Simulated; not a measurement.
# As2Cs2H4O8, r2SCAN: a self-consistent calculation at fixed positions

Program: an electronic-structure code (development build), plane waves with its own PAW datasets. The cell is a known structure type with other elements put in, at an estimated volume, with no exact symmetry. It was generated, and needn't be a real material.

## Input

Lengths are in Å, energies in eV and positions fractional. Keys for the starting density, mixing and convergence are left out.

```yaml
crystal:
  lattice:
    - [0.02912055, 5.55628169, 3.85706659]
    - [-0.03078286, -5.61255194, 3.93645238]
    - [5.65997095, 0.0592009, -3.89797606]
  atoms:
    - { symbol: As, position: [0.016936, 0.016062, 0.024136] }
    - { symbol: As, position: [0.737572, 0.251274, 0.497831] }
    - { symbol: Cs, position: [0.489518, 0.494824, 0.016948] }
    - { symbol: Cs, position: [0.236837, 0.737026, 0.476227] }
    - { symbol: H, position: [0.002943, 0.649292, 0.917188] }
    - { symbol: H, position: [0.724131, 0.10129, 0.101371] }
    - { symbol: H, position: [0.850526, 0.975912, 0.591419] }
    - { symbol: H, position: [0.394723, 0.264792, 0.428464] }
    - { symbol: O, position: [0.221864, 0.264329, 0.227816] }
    - { symbol: O, position: [0.042555, 0.971251, 0.767637] }
    - { symbol: O, position: [0.734475, 0.292287, 0.271129] }
    - { symbol: O, position: [0.039877, 0.460591, 0.74348] }
    - { symbol: O, position: [0.034608, 0.777997, 0.051427] }
    - { symbol: O, position: [0.738274, 0.952472, 0.936532] }
    - { symbol: O, position: [0.708113, 0.977556, 0.42782] }
    - { symbol: O, position: [0.529729, 0.261099, 0.567095] }
kpoints:
  mp_grid: { grid: [3, 3, 3], shift: [0.5, 0.5, 0.0] }
magnetization:
  spin_polarized: false
scf:
  occupations: { method: fermi_dirac, width: 0.038 }
  lower_state_search: "off"
hamiltonian:
  pseudopotentials: { kind: paw }
  xc: r2scan
basis:
  ecutwfc: 500
```

## Result

- Free energy: -25713.4739 eV per cell, -1607.0921 eV per atom (its zero depends on the PAW datasets)
- Energy extrapolated to zero smearing: -25713.4739 eV per cell
- Valence electrons: 100
- k-points at the start of the run: 14
- Spin: not polarised

Electrons near each atom are the smooth valence density's integral over a sphere (radii in Å: As 1.40, Cs 1.40, H 0.66, O 0.95). The spheres may overlap, only waves up to 11 Å⁻¹ are summed, and the values aren't ionic charges.

| Atom | Electrons |
|---|---|
| As 1 | 17.37 |
| As 2 | 16.73 |
| Cs 3 | 6.70 |
| Cs 4 | 6.70 |
| H 5 | 1.15 |
| H 6 | 0.60 |
| H 7 | 0.61 |
| H 8 | 0.78 |
| O 9 | 6.01 |
| O 10 | 5.73 |
| O 11 | 5.81 |
| O 12 | 5.67 |
| O 13 | 6.00 |
| O 14 | 5.87 |
| O 15 | 5.84 |
| O 16 | 5.95 |

Long-wave Fourier components of the smooth valence density, as its integral over the cell times exp(-iG·r), in electrons:

| h k l | d, Å | Re | Im |
|---|---|---|---|
| 0 0 1 | 5.659 | 0.65 | -3.25 |
| 0 1 -1 | 5.609 | 15.8 | 17.2 |
| 1 -1 0 | 5.584 | 0.04 | -1.38 |
| 0 1 0 | 5.578 | 16.2 | -17.4 |
| 1 0 0 | 5.551 | 16.0 | 13.5 |
| 1 0 -1 | 5.523 | 17.8 | -17.9 |
| 1 -1 1 | 3.996 | 34.6 | 0.12 |
| 1 -1 -1 | 3.953 | 34.2 | 1.51 |
| 1 1 -1 | 3.897 | 1.23 | -0.30 |
| 0 1 -2 | 3.264 | 18.1 | -1.17 |
| 1 0 1 | 3.252 | 18.9 | -5.17 |
| 1 -2 1 | 3.246 | 4.48 | 17.3 |
| 0 1 1 | 3.245 | 2.28 | 15.5 |
| 1 0 -2 | 3.235 | 3.82 | 16.5 |

This state isn't known to be the ground state.
